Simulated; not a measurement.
# Sc2Li2K2, r2SCAN: a self-consistent calculation at fixed positions

Program: an electronic-structure code (development build), plane waves with its own PAW datasets. The cell is a known structure type with other elements put in, then strained and with its atoms displaced. It was generated, and needn't be a real material.

## Input

Lengths are in Å, energies in eV and positions fractional. Keys for the starting density, mixing and convergence are left out.

```yaml
crystal:
  lattice:
    - [4.53448, -0.009344, -0.020539]
    - [-0.009344, 4.57251, -0.006154]
    - [-0.032754, -0.009815, 7.137077]
  atoms:
    - { symbol: Sc, position: [0.217382, 0.252409, 0.197614] }
    - { symbol: Sc, position: [0.740351, 0.764322, 0.764745] }
    - { symbol: Li, position: [0.746655, 0.227476, 0.009807] }
    - { symbol: Li, position: [0.272356, 0.765885, 0.982476] }
    - { symbol: K, position: [0.208106, 0.256909, 0.686206] }
    - { symbol: K, position: [0.735584, 0.756343, 0.347409] }
kpoints:
  mp_grid: { grid: [4, 4, 3], shift: [0.5, 0.0, 0.0] }
magnetization:
  spin_polarized: false
scf:
  occupations: { method: gaussian, width: 0.0271 }
  lower_state_search: "off"
hamiltonian:
  pseudopotentials: { kind: paw }
  xc: r2scan
basis:
  ecutwfc: 500
```

## Result

- Free energy: -7769.7902 eV per cell, -1294.9650 eV per atom (its zero depends on the PAW datasets)
- Energy extrapolated to zero smearing: -7769.7879 eV per cell
- Valence electrons: 46
- k-points at the start of the run: 24
- Spin: not polarised

Electrons near each atom are the smooth valence density's integral over a sphere (radii in Å: Sc 1.40, Li 1.40, K 1.40). The spheres may overlap, only waves up to 11 Å⁻¹ are summed, and the values aren't ionic charges.

| Atom | Electrons |
|---|---|
| Sc 1 | 9.41 |
| Sc 2 | 9.43 |
| Li 3 | 2.91 |
| Li 4 | 2.90 |
| K 5 | 7.98 |
| K 6 | 7.95 |

Long-wave Fourier components of the smooth valence density, as its integral over the cell times exp(-iG·r), in electrons:

| h k l | d, Å | Re | Im |
|---|---|---|---|
| 0 0 1 | 7.137 | 1.92 | 1.44 |
| 0 1 0 | 4.572 | 1.17 | 0.00 |
| 1 0 0 | 4.534 | 1.91 | 0.39 |
| 0 1 -1 | 3.855 | 4.85 | -3.16 |
| 0 1 1 | 3.845 | -3.78 | -2.47 |
| 1 0 -1 | 3.843 | 3.41 | -2.77 |
| 1 0 1 | 3.812 | -3.72 | -2.77 |
| 0 0 2 | 3.568 | -14.4 | -1.57 |
| 1 -1 0 | 3.226 | 19.3 | 4.95 |
| 1 1 0 | 3.213 | -19.6 | -2.57 |
| 1 -1 -1 | 2.945 | -5.09 | -0.75 |
| 1 1 -1 | 2.939 | 5.99 | 0.79 |
| 1 -1 1 | 2.935 | -6.07 | 0.48 |
| 1 1 1 | 2.921 | 5.11 | -0.66 |

This state isn't known to be the ground state.
